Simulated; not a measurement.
# Ni4Ru3Ga2, HSE06: a self-consistent calculation at fixed positions

Program: an electronic-structure code (development build), plane waves with its own PAW datasets. The cell is a known structure type with other elements put in, at an estimated volume. It was generated, and needn't be a real material.

## Input

Lengths are in Å, energies in eV and positions fractional. Keys for the starting density, mixing and convergence are left out.

```yaml
crystal:
  lattice:
    - [-9.009062, 0.0, 0.0]
    - [0.0, 0.0, 3.705177]
    - [-0.593442, 3.616025, 1.852589]
  atoms:
    - { symbol: Ni, position: [0.9144, 0.3599, 0.2802] }
    - { symbol: Ni, position: [0.0856, 0.6401, 0.7198] }
    - { symbol: Ru, position: [0.6239, 0.379, 0.242] }
    - { symbol: Ru, position: [0.3761, 0.621, 0.758] }
    - { symbol: Ga, position: [0.3213, 0.214, 0.572] }
    - { symbol: Ga, position: [0.6787, 0.786, 0.428] }
    - { symbol: Ru, position: [0.0, 0.0, 0.0] }
    - { symbol: Ni, position: [0.7395, 0.0843, 0.8314] }
    - { symbol: Ni, position: [0.2605, 0.9157, 0.1686] }
kpoints:
  mp_grid: { grid: [1, 4, 3], shift: [0, 0, 0] }
magnetization:
  spin_polarized: false
scf:
  occupations: { method: fermi_dirac, width: 0.0531 }
hamiltonian:
  pseudopotentials: { kind: paw }
  xc: hse06
basis:
  ecutwfc: 420
```

## Result

The hybrid ran on the mesh above. Its free energy and density were then corrected to a 2×6×5 mesh, by adding the change that a PBE run showed between the two meshes.

- Free energy: -48548.1451 eV per cell, -5394.2383 eV per atom (its zero depends on the PAW datasets)
- Valence electrons: 146
- k-points at the start of the run: 7
- Spin: not polarised

Electrons near each atom are the smooth valence density's integral over a sphere (radii in Å: Ni 1.38, Ru 1.40, Ga 1.40). The spheres may overlap, only waves up to 11 Å⁻¹ are summed, and the values aren't ionic charges.

| Atom | Electrons |
|---|---|
| Ni 1 | 18.23 |
| Ni 2 | 18.23 |
| Ru 3 | 15.75 |
| Ru 4 | 15.75 |
| Ga 5 | 13.59 |
| Ga 6 | 13.59 |
| Ru 7 | 15.61 |
| Ni 8 | 18.14 |
| Ni 9 | 18.14 |

Long-wave Fourier components of the smooth valence density, as its integral over the cell times exp(-iG·r), in electrons:

| h k l | d, Å | Re | Im |
|---|---|---|---|
| 1 0 0 | 8.890 | 10.4 | 0.00 |
| 2 0 0 | 4.445 | -16.9 | 0.00 |
| 0 0 1 | 3.616 | 3.21 | 0.00 |
| 1 0 1 | 3.557 | 24.9 | 0.00 |
| 0 1 0 | 3.298 | 6.04 | 0.00 |
| 0 1 1 | 3.298 | 6.03 | 0.00 |
| 1 0 -1 | 3.175 | -0.15 | 0.00 |
| 1 1 1 | 3.169 | -16.9 | 0.00 |
| 1 -1 0 | 3.169 | -16.9 | 0.00 |
| 2 0 1 | 3.058 | 5.14 | 0.00 |
| 1 1 0 | 3.020 | 19.4 | 0.00 |
| 1 -1 -1 | 3.020 | 19.4 | 0.00 |
| 3 0 0 | 2.963 | 44.7 | 0.00 |
| 2 1 1 | 2.747 | -40.8 | 0.00 |

This state isn't known to be the ground state.
